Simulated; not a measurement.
# ErO4Bi2Cl, revPBE +U: a self-consistent calculation at fixed positions

Program: an electronic-structure code (development build), plane waves with its own PAW datasets. The cell is strained, with displaced atoms. It was generated, and needn't be a real material.

## Input

Lengths are in Å, energies in eV and positions fractional. Keys for the starting density, mixing and convergence are left out.

```yaml
crystal:
  lattice:
    - [3.947703, -0.009962, -0.005007]
    - [-0.009962, 3.97795, -0.02969]
    - [-0.01157, -0.068612, 9.117728]
  atoms:
    - { symbol: Er, position: [0.99266, 0.967296, 0.990832] }
    - { symbol: O, position: [0.498798, 0.006137, 0.853135] }
    - { symbol: O, position: [0.010248, 0.498609, 0.83937] }
    - { symbol: O, position: [0.487771, 0.981426, 0.151709] }
    - { symbol: O, position: [0.018465, 0.498035, 0.141411] }
    - { symbol: Bi, position: [0.524774, 0.509437, 0.720079] }
    - { symbol: Bi, position: [0.528182, 0.529319, 0.279927] }
    - { symbol: Cl, position: [0.010335, 0.989399, 0.496714] }
kpoints:
  mp_grid: { grid: [5, 5, 2], shift: [0.5, 0.0, 0.0] }
magnetization:
  spin_polarized: true
scf:
  occupations: { method: fermi_dirac }
hamiltonian:
  pseudopotentials: { kind: paw }
  xc: revpbe
  hubbard:
    projectors: all-electron-ortho-atomic
    sites: [{ species: Er, l: f, u_eff: 4.79 }]
    double_counting: amf
basis:
  ecutwfc: 420
```

## Result

- Free energy: -40276.8548 eV per cell, -5034.6069 eV per atom (its zero depends on the PAW datasets)
- Energy extrapolated to zero smearing: -40276.8548 eV per cell
- Valence electrons: 83
- k-points at the start of the run: 26
- Spin: collinear
- Total spin moment of the cell: about 1.0 μB

Electrons near each atom are the smooth valence density's integral over a sphere (radii in Å: Er 1.40, O 0.95, Bi 1.40, Cl 1.28). The spheres may overlap, only waves up to 11 Å⁻¹ are summed, and the values aren't ionic charges. The spin moments are the program's own, from other spheres that don't overlap.

| Atom | Electrons | Spin moment, μB |
|---|---|---|
| Er 1 | 19.80 | 0.99 |
| O 2 | 5.66 | 0.00 |
| O 3 | 5.68 | 0.00 |
| O 4 | 5.65 | 0.00 |
| O 5 | 5.63 | 0.00 |
| Bi 6 | 12.64 | 0.00 |
| Bi 7 | 12.62 | 0.00 |
| Cl 8 | 6.19 | 0.00 |

Eigenvalues of the Hubbard occupation matrices (spin up; spin down):

- Er 1 4f: 0.01 1.00 1.00 1.00 1.00 1.00 1.00; 0.01 0.02 1.00 1.00 1.00 1.00 1.00

Long-wave Fourier components of the smooth valence density, as its integral over the cell times exp(-iG·r), in electrons:

| h k l | d, Å | Re | Im |
|---|---|---|---|
| 0 0 1 | 9.117 | 22.7 | 1.32 |
| 0 0 2 | 4.559 | -3.99 | 1.89 |
| 0 1 0 | 3.978 | 1.55 | 6.42 |
| 1 0 0 | 3.948 | 2.00 | 2.34 |
| 0 1 -1 | 3.666 | 13.4 | 2.47 |
| 1 0 -1 | 3.626 | 15.3 | -1.60 |
| 0 1 1 | 3.626 | 16.4 | 2.97 |
| 1 0 1 | 3.619 | 14.6 | 0.93 |
| 0 0 3 | 3.039 | 1.95 | 1.08 |
| 0 1 -2 | 3.020 | 32.3 | -0.96 |
| 1 0 -2 | 2.988 | 32.5 | -2.96 |
| 1 0 2 | 2.980 | 31.1 | -0.22 |
| 0 1 2 | 2.975 | 31.8 | 3.58 |
| 1 -1 0 | 2.809 | 14.0 | -2.43 |

This state isn't known to be the ground state. An open f shell has many self-consistent states, and a run often ends in a higher one.
